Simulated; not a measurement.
# Cd12Sc, PBE: a self-consistent calculation at fixed positions

Program: an electronic-structure code (development build), plane waves with its own PAW datasets. The cell is a known structure type with other elements put in, at an estimated volume. It was generated, and needn't be a real material.

## Input

Lengths are in Å, energies in eV and positions fractional. Keys for the starting density, mixing and convergence are left out.

```yaml
crystal:
  lattice:
    - [0.0, 0.0, 6.015483]
    - [5.157633, -5.157633, 3.007741]
    - [5.157633, 5.157633, -3.007741]
  atoms:
    - { symbol: Cd, position: [0.5, 0.0, 0.5] }
    - { symbol: Cd, position: [0.5, 0.5, 0.0] }
    - { symbol: Cd, position: [0.0, 0.0, 0.5] }
    - { symbol: Cd, position: [0.0, 0.5, 0.0] }
    - { symbol: Sc, position: [0.0, 0.0, 0.0] }
    - { symbol: Cd, position: [0.0, 0.361, 0.361] }
    - { symbol: Cd, position: [0.361, 0.639, 0.361] }
    - { symbol: Cd, position: [0.0, 0.639, 0.639] }
    - { symbol: Cd, position: [0.639, 0.361, 0.639] }
    - { symbol: Cd, position: [0.5, 0.777, 0.777] }
    - { symbol: Cd, position: [0.277, 0.223, 0.777] }
    - { symbol: Cd, position: [0.5, 0.223, 0.223] }
    - { symbol: Cd, position: [0.723, 0.777, 0.223] }
kpoints:
  mp_grid: { grid: [4, 3, 3], shift: [0.5, 0.5, 0.5] }
magnetization:
  spin_polarized: false
scf:
  occupations: { method: fermi_dirac }
  lower_state_search: "off"
hamiltonian:
  pseudopotentials: { kind: paw }
  xc: pbe
basis:
  ecutwfc: 420
```

## Result

- Free energy: -101189.0635 eV per cell, -7783.7741 eV per atom (its zero depends on the PAW datasets)
- Energy extrapolated to zero smearing: -101189.0041 eV per cell
- Valence electrons: 251
- k-points at the start of the run: 12
- Spin: not polarised

Electrons near each atom are the smooth valence density's integral over a sphere (radii in Å: Cd 1.40, Sc 1.40). The spheres may overlap, only waves up to 11 Å⁻¹ are summed, and the values aren't ionic charges.

| Atom | Electrons |
|---|---|
| Cd 1 | 18.72 |
| Cd 2 | 18.72 |
| Cd 3 | 18.72 |
| Cd 4 | 18.72 |
| Sc 5 | 9.14 |
| Cd 6 | 18.66 |
| Cd 7 | 18.66 |
| Cd 8 | 18.66 |
| Cd 9 | 18.66 |
| Cd 10 | 18.69 |
| Cd 11 | 18.68 |
| Cd 12 | 18.69 |
| Cd 13 | 18.68 |

Long-wave Fourier components of the smooth valence density, as its integral over the cell times exp(-iG·r), in electrons:

| h k l | d, Å | Re | Im |
|---|---|---|---|
| 0 1 0 | 7.294 | -25.4 | 0.00 |
| 0 0 1 | 7.294 | -25.4 | 0.00 |
| 1 0 0 | 5.196 | -19.3 | 0.00 |
| 1 0 -1 | 5.196 | -19.3 | 0.00 |
| 1 1 0 | 5.196 | -19.3 | 0.00 |
| 1 1 -1 | 5.196 | -19.3 | 0.00 |
| 0 1 1 | 5.158 | -29.8 | 0.00 |
| 0 1 -1 | 5.158 | -29.8 | 0.00 |
| 1 1 1 | 3.661 | 5.84 | 0.00 |
| 1 2 0 | 3.661 | 5.85 | 0.00 |
| 1 0 -2 | 3.661 | 5.85 | 0.00 |
| 1 -1 -1 | 3.661 | 5.84 | 0.00 |
| 1 0 1 | 3.661 | 5.84 | 0.00 |
| 1 1 -2 | 3.661 | 5.85 | 0.00 |

This state isn't known to be the ground state.
